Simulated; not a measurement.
# Sr7S8, PBE: a self-consistent calculation at fixed positions

Program: an electronic-structure code (development build), plane waves with its own PAW datasets. The cell is a crystal's, with a point defect. It was generated, and needn't be a real material.

## Input

Lengths are in Å, energies in eV and positions fractional. Keys for the starting density, mixing and convergence are left out.

```yaml
crystal:
  lattice:
    - [0.0, 6.08573756, 6.08573756]
    - [6.08573756, 0.0, 6.08573756]
    - [6.08573756, 6.08573756, 0.0]
  atoms:
    - { symbol: Sr, position: [0.0, 0.0, 0.5] }
    - { symbol: Sr, position: [0.0, 0.5, 0.0] }
    - { symbol: Sr, position: [0.0, 0.5, 0.5] }
    - { symbol: Sr, position: [0.5, 0.0, 0.0] }
    - { symbol: Sr, position: [0.5, 0.0, 0.5] }
    - { symbol: Sr, position: [0.5, 0.5, 0.0] }
    - { symbol: Sr, position: [0.5, 0.5, 0.5] }
    - { symbol: S, position: [0.25, 0.25, 0.25] }
    - { symbol: S, position: [0.25, 0.25, 0.75], spin: 0.3333 }
    - { symbol: S, position: [0.25, 0.75, 0.25], spin: 0.3333 }
    - { symbol: S, position: [0.25, 0.75, 0.75], spin: 0.3333 }
    - { symbol: S, position: [0.75, 0.25, 0.25], spin: 0.3333 }
    - { symbol: S, position: [0.75, 0.25, 0.75], spin: 0.3333 }
    - { symbol: S, position: [0.75, 0.75, 0.25], spin: 0.3333 }
    - { symbol: S, position: [0.75, 0.75, 0.75] }
kpoints:
  mp_grid: { grid: [3, 3, 3], shift: [0.0, 0.0, 0.0] }
magnetization:
  spin_polarized: true
scf:
  occupations: { method: gaussian, width: 0.0539 }
hamiltonian:
  pseudopotentials: { kind: paw }
  xc: pbe
basis:
  ecutwfc: 420
```

## Result

- Free energy: -32053.2360 eV per cell, -2136.8824 eV per atom (its zero depends on the PAW datasets)
- Energy extrapolated to zero smearing: -32053.2277 eV per cell
- Valence electrons: 118
- k-points at the start of the run: 4
- Spin: collinear
- Total spin moment of the cell: about 1.4 μB

Electrons near each atom are the smooth valence density's integral over a sphere (radii in Å: Sr 1.40, S 1.32). The spheres may overlap, only waves up to 11 Å⁻¹ are summed, and the values aren't ionic charges. The spin moments are the program's own, from other spheres that don't overlap.

| Atom | Electrons | Spin moment, μB |
|---|---|---|
| Sr 1 | 8.02 | 0.00 |
| Sr 2 | 8.02 | 0.00 |
| Sr 3 | 8.02 | 0.00 |
| Sr 4 | 8.02 | 0.00 |
| Sr 5 | 8.02 | 0.00 |
| Sr 6 | 8.02 | 0.00 |
| Sr 7 | 8.04 | 0.01 |
| S 8 | 5.34 | -0.01 |
| S 9 | 5.24 | 0.19 |
| S 10 | 5.24 | 0.19 |
| S 11 | 5.24 | 0.19 |
| S 12 | 5.24 | 0.19 |
| S 13 | 5.24 | 0.19 |
| S 14 | 5.24 | 0.19 |
| S 15 | 5.34 | -0.01 |

Long-wave Fourier components of the smooth valence density, as its integral over the cell times exp(-iG·r), in electrons:

| h k l | d, Å | Re | Im |
|---|---|---|---|
| 0 0 1 | 7.027 | -8.24 | 0.00 |
| 0 1 0 | 7.027 | -8.24 | 0.00 |
| 1 0 0 | 7.027 | -8.24 | 0.00 |
| 1 1 1 | 7.027 | -8.24 | 0.00 |
| 0 1 1 | 6.086 | -7.78 | 0.00 |
| 1 0 1 | 6.086 | -7.78 | 0.00 |
| 1 1 0 | 6.086 | -7.78 | 0.00 |
| 0 1 -1 | 4.303 | -6.31 | 0.00 |
| 1 0 -1 | 4.303 | -6.31 | 0.00 |
| 1 1 2 | 4.303 | -6.31 | 0.00 |
| 1 2 1 | 4.303 | -6.31 | 0.00 |
| 1 -1 0 | 4.303 | -6.31 | 0.00 |
| 2 1 1 | 4.303 | -6.31 | 0.00 |
| 0 1 2 | 3.670 | -5.60 | 0.00 |

This state isn't known to be the ground state.
